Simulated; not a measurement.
# HgAs2K3Rb, r2SCAN: a self-consistent calculation at fixed positions

Program: an electronic-structure code (development build), plane waves with its own PAW datasets. The cell is a crystal's, with a point defect. It was generated, and needn't be a real material.

## Input

Lengths are in Å, energies in eV and positions fractional. Keys for the starting density, mixing and convergence are left out.

```yaml
crystal:
  lattice:
    - [2.962221, 5.116581, -0.063857]
    - [-2.752622, 4.995569, -0.020986]
    - [-2.891164, 1.546379, 9.675832]
  atoms:
    - { symbol: Hg, position: [0.988283, 0.064653, 0.99115] }
    - { symbol: As, position: [0.115087, 0.794396, 0.277517] }
    - { symbol: As, position: [0.888376, 0.190159, 0.740428] }
    - { symbol: K, position: [0.359012, 0.264311, 0.165748] }
    - { symbol: Rb, position: [0.617461, 0.748967, 0.821979] }
    - { symbol: K, position: [0.247632, 0.529292, 0.628028] }
    - { symbol: K, position: [0.762053, 0.371683, 0.359079] }
kpoints:
  mp_grid: { grid: [4, 4, 2], shift: [0.5, 0.0, 0.5] }
magnetization:
  spin_polarized: false
scf:
  occupations: { method: fermi_dirac, width: 0.1018 }
  lower_state_search: "off"
hamiltonian:
  pseudopotentials: { kind: paw }
  xc: r2scan
basis:
  ecutwfc: 500
```

## Result

- Free energy: -31465.4367 eV per cell, -4495.0624 eV per atom (its zero depends on the PAW datasets)
- Energy extrapolated to zero smearing: -31465.4358 eV per cell
- Valence electrons: 86
- k-points at the start of the run: 16
- Spin: not polarised

Electrons near each atom are the smooth valence density's integral over a sphere (radii in Å: Hg 1.40, As 1.40, K 1.40, Rb 1.40). The spheres may overlap, only waves up to 11 Å⁻¹ are summed, and the values aren't ionic charges.

| Atom | Electrons |
|---|---|
| Hg 1 | 18.64 |
| As 2 | 13.93 |
| As 3 | 14.08 |
| K 4 | 7.84 |
| Rb 5 | 7.50 |
| K 6 | 7.83 |
| K 7 | 7.84 |

Long-wave Fourier components of the smooth valence density, as its integral over the cell times exp(-iG·r), in electrons:

| h k l | d, Å | Re | Im |
|---|---|---|---|
| 0 0 1 | 9.667 | 12.3 | 0.92 |
| 1 1 0 | 4.991 | 34.7 | -2.93 |
| 1 0 0 | 4.970 | 27.8 | -0.03 |
| 0 0 2 | 4.833 | -17.8 | 3.60 |
| 0 1 1 | 4.821 | 29.8 | -4.99 |
| 1 0 -1 | 4.811 | 24.4 | 1.38 |
| 1 1 1 | 4.747 | 17.6 | -7.98 |
| 0 1 0 | 4.623 | 11.2 | -10.0 |
| 1 1 -1 | 4.177 | -7.25 | -6.10 |
| 1 0 1 | 4.112 | -5.09 | 2.13 |
| 0 1 2 | 4.059 | -1.08 | -0.77 |
| 1 0 -2 | 3.854 | 17.4 | -4.12 |
| 1 1 2 | 3.780 | 12.8 | 3.30 |
| 0 1 -1 | 3.728 | 11.0 | -7.00 |

This state isn't known to be the ground state.
